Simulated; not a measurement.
# TaS2Pb, r2SCAN with spin-orbit coupling: a self-consistent calculation at fixed positions

Program: an electronic-structure code (development build), plane waves with its own PAW datasets. The cell is a known structure type with other elements put in, at an estimated volume. It was generated, and needn't be a real material.

## Input

Lengths are in Å, energies in eV and positions fractional. Keys for the starting density, mixing and convergence are left out.

```yaml
crystal:
  lattice:
    - [3.357641, 0.0, 0.0]
    - [-1.678821, 2.907805, 0.0]
    - [0.0, 0.0, 9.126148]
  atoms:
    - { symbol: Ta, position: [0.3333, 0.6667, 0.5] }
    - { symbol: S, position: [0.0, 0.0, 0.31] }
    - { symbol: S, position: [0.0, 0.0, 0.69] }
    - { symbol: Pb, position: [0.0, 0.0, 0.0] }
kpoints:
  mp_grid: { grid: [6, 6, 2], shift: [0.0, 0.0, 0.0] }
magnetization:
  noncollinear: true
  spin_orbit: true
scf:
  occupations: { method: methfessel_paxton, width: 0.103 }
hamiltonian:
  pseudopotentials: { kind: paw_fr }
  xc: r2scan
basis:
  ecutwfc: 500
```

## Result

- Free energy: -23622.3878 eV per cell, -5905.5970 eV per atom (its zero depends on the PAW datasets)
- Energy extrapolated to zero smearing: -23622.3864 eV per cell
- Valence electrons: 39
- k-points at the start of the run: 26
- Spin: spinor wavefunctions, with every site's spin moment under 0.01 μB

Electrons near each atom are the smooth valence density's integral over a sphere (radii in Å: Ta 1.40, S 1.32, Pb 1.40). The spheres may overlap, only waves up to 11 Å⁻¹ are summed, and the values aren't ionic charges.

| Atom | Electrons |
|---|---|
| Ta 1 | 11.00 |
| S 2 | 5.40 |
| S 3 | 5.40 |
| Pb 4 | 12.00 |

Long-wave Fourier components of the smooth valence density, as the integral over the cell of the density times exp(-iG·r), in electrons:

| h k l | d, Å | Re | Im |
|---|---|---|---|
| 0 0 1 | 9.126 | -3.08 | 0.00 |
| 0 0 2 | 4.563 | 13.5 | 0.00 |
| 0 0 3 | 3.042 | 6.04 | 0.00 |
| 0 1 0 | 2.908 | 9.01 | 5.40 |
| 1 0 0 | 2.908 | 9.01 | -5.40 |
| 1 -1 0 | 2.908 | 9.00 | 5.39 |
| 0 1 1 | 2.771 | 8.10 | -5.06 |
| 0 1 -1 | 2.771 | 8.10 | -5.06 |
| 1 0 1 | 2.771 | 8.10 | 5.06 |
| 1 0 -1 | 2.771 | 8.10 | 5.06 |
| 1 -1 1 | 2.771 | 8.11 | -5.06 |
| 1 -1 -1 | 2.771 | 8.11 | -5.06 |
| 0 1 2 | 2.452 | 0.96 | 4.24 |
| 0 1 -2 | 2.452 | 0.96 | 4.24 |

This state isn't known to be the ground state.
